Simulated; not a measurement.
# Cd2S8Lu4, r2SCAN: a self-consistent calculation at fixed positions

Program: an electronic-structure code (development build), plane waves with its own PAW datasets. The cell is a known structure type with other elements put in, at an estimated volume. It was generated, and needn't be a real material.

## Input

Lengths are in Å, energies in eV and positions fractional. Keys for the starting density, mixing and convergence are left out.

```yaml
crystal:
  lattice:
    - [0.0, 5.531472, 5.531472]
    - [5.531472, 0.0, 5.531472]
    - [5.531472, 5.531472, 0.0]
  atoms:
    - { symbol: Cd, position: [0.0, 0.0, 0.0] }
    - { symbol: Cd, position: [0.25, 0.25, 0.25] }
    - { symbol: S, position: [0.376, 0.376, 0.376] }
    - { symbol: S, position: [0.378, 0.874, 0.874] }
    - { symbol: S, position: [0.376, 0.376, 0.872] }
    - { symbol: S, position: [0.874, 0.378, 0.874] }
    - { symbol: S, position: [0.872, 0.376, 0.376] }
    - { symbol: S, position: [0.874, 0.874, 0.874] }
    - { symbol: S, position: [0.376, 0.872, 0.376] }
    - { symbol: S, position: [0.874, 0.874, 0.378] }
    - { symbol: Lu, position: [0.625, 0.625, 0.625] }
    - { symbol: Lu, position: [0.125, 0.625, 0.625] }
    - { symbol: Lu, position: [0.625, 0.625, 0.125] }
    - { symbol: Lu, position: [0.625, 0.125, 0.625] }
kpoints:
  mp_grid: { grid: [3, 3, 3], shift: [0.0, 0.0, 0.0] }
magnetization:
  spin_polarized: false
scf:
  occupations: { method: gaussian, width: 0.0934 }
  lower_state_search: "off"
hamiltonian:
  pseudopotentials: { kind: paw }
  xc: r2scan
basis:
  ecutwfc: 500
```

## Result

- Free energy: -82783.4229 eV per cell, -5913.1016 eV per atom (its zero depends on the PAW datasets)
- Energy extrapolated to zero smearing: -82783.4229 eV per cell
- Valence electrons: 188
- k-points at the start of the run: 4
- Spin: not polarised

Electrons near each atom are the smooth valence density's integral over a sphere (radii in Å: Cd 1.40, S 1.32, Lu 1.40). The spheres may overlap, only waves up to 11 Å⁻¹ are summed, and the values aren't ionic charges.

| Atom | Electrons |
|---|---|
| Cd 1 | 18.89 |
| Cd 2 | 18.89 |
| S 3 | 5.45 |
| S 4 | 5.45 |
| S 5 | 5.45 |
| S 6 | 5.45 |
| S 7 | 5.45 |
| S 8 | 5.45 |
| S 9 | 5.45 |
| S 10 | 5.45 |
| Lu 11 | 22.74 |
| Lu 12 | 22.74 |
| Lu 13 | 22.74 |
| Lu 14 | 22.74 |

Long-wave Fourier components of the smooth valence density, as its integral over the cell times exp(-iG·r), in electrons:

| h k l | d, Å | Re | Im |
|---|---|---|---|
| 0 0 1 | 6.387 | -14.0 | 14.0 |
| 0 1 0 | 6.387 | -14.0 | 14.0 |
| 1 0 0 | 6.387 | -14.0 | 14.0 |
| 1 1 1 | 6.387 | -14.0 | -14.0 |
| 0 1 -1 | 3.911 | 30.8 | 0.00 |
| 1 0 -1 | 3.911 | 30.8 | 0.00 |
| 1 1 2 | 3.911 | 30.8 | 0.00 |
| 1 2 1 | 3.911 | 30.8 | 0.00 |
| 1 -1 0 | 3.911 | 30.8 | 0.00 |
| 2 1 1 | 3.911 | 30.8 | 0.00 |
| 0 1 2 | 3.336 | 39.9 | 39.9 |
| 0 2 1 | 3.336 | 39.9 | 39.9 |
| 1 0 2 | 3.336 | 39.9 | 39.9 |
| 1 1 -1 | 3.336 | 39.9 | -39.9 |

This state isn't known to be the ground state.
